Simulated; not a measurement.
# CdSnNa2S4, a composed functional: a self-consistent calculation at fixed positions

Program: an electronic-structure code (development build), plane waves with its own PAW datasets. The cell matches entry 7011307 of the Crystallography Open Database, at 0.985 times its volume per atom.

## Input

Lengths are in Å, energies in eV and positions fractional. Keys for the starting density, mixing and convergence are left out.

```yaml
crystal:
  lattice:
    - [4.617665, 4.686816, 0.0]
    - [4.617665, -4.686816, 0.0]
    - [4.624729, 0.0, -4.65226]
  atoms:
    - { symbol: Cd, position: [0.0054, 0.9946, 0.5] }
    - { symbol: Sn, position: [0.25505, 0.74495, 0.0] }
    - { symbol: Na, position: [0.7966, 0.2034, 0.0] }
    - { symbol: Na, position: [0.5373, 0.4627, 0.5] }
    - { symbol: S, position: [0.6156, 0.8502, 0.9741] }
    - { symbol: S, position: [0.1498, 0.3844, 0.0259] }
    - { symbol: S, position: [0.3335, 0.0803, 0.5618] }
    - { symbol: S, position: [0.9197, 0.6665, 0.4382] }
kpoints:
  mp_grid: { grid: [4, 4, 4], shift: [0.5, 0.5, 0.0] }
magnetization:
  spin_polarized: false
scf:
  occupations: { method: fermi_dirac }
  lower_state_search: "off"
hamiltonian:
  pseudopotentials: { kind: paw }
  xc: { exchange: { slater: 0.63, rpw86: 0.37 }, correlation: pbesol }
total_charge: 2
basis:
  ecutwfc: 420
```

## Result

- Free energy: -20558.1244 eV per cell, -2569.7656 eV per atom (its zero depends on the PAW datasets)
- Energy extrapolated to zero smearing: -20557.9811 eV per cell
- Valence electrons: 74
- k-points at the start of the run: 22
- Spin: not polarised

Electrons near each atom are the smooth valence density's integral over a sphere (radii in Å: Cd 1.40, Sn 1.40, Na 1.40, S 1.32). The spheres may overlap, only waves up to 11 Å⁻¹ are summed, and the values aren't ionic charges.

| Atom | Electrons |
|---|---|
| Cd 1 | 18.72 |
| Sn 2 | 12.40 |
| Na 3 | 8.18 |
| Na 4 | 8.31 |
| S 5 | 5.13 |
| S 6 | 5.13 |
| S 7 | 5.14 |
| S 8 | 5.14 |

Long-wave Fourier components of the smooth valence density, as its integral over the cell times exp(-iG·r), in electrons:

| h k l | d, Å | Re | Im |
|---|---|---|---|
| 1 0 1 | 5.374 | -8.71 | -7.41 |
| 0 1 1 | 5.374 | -8.71 | 7.41 |
| 0 1 0 | 5.369 | 12.5 | 4.92 |
| 1 0 0 | 5.369 | 12.5 | -4.92 |
| 1 -1 0 | 4.687 | 6.97 | 0.27 |
| 0 0 1 | 4.652 | -5.43 | 0.00 |
| 1 1 1 | 4.618 | -5.46 | 0.00 |
| 1 -1 1 | 3.302 | -34.1 | 19.8 |
| 1 -1 -1 | 3.302 | -34.1 | 19.8 |
| 0 2 1 | 3.289 | -35.3 | 2.95 |
| 2 0 1 | 3.289 | -35.3 | -2.95 |
| 1 1 2 | 3.280 | 25.8 | 0.00 |
| 1 1 0 | 3.275 | 25.8 | 0.00 |
| 1 -2 -1 | 2.821 | -11.7 | -0.82 |

This state isn't known to be the ground state.
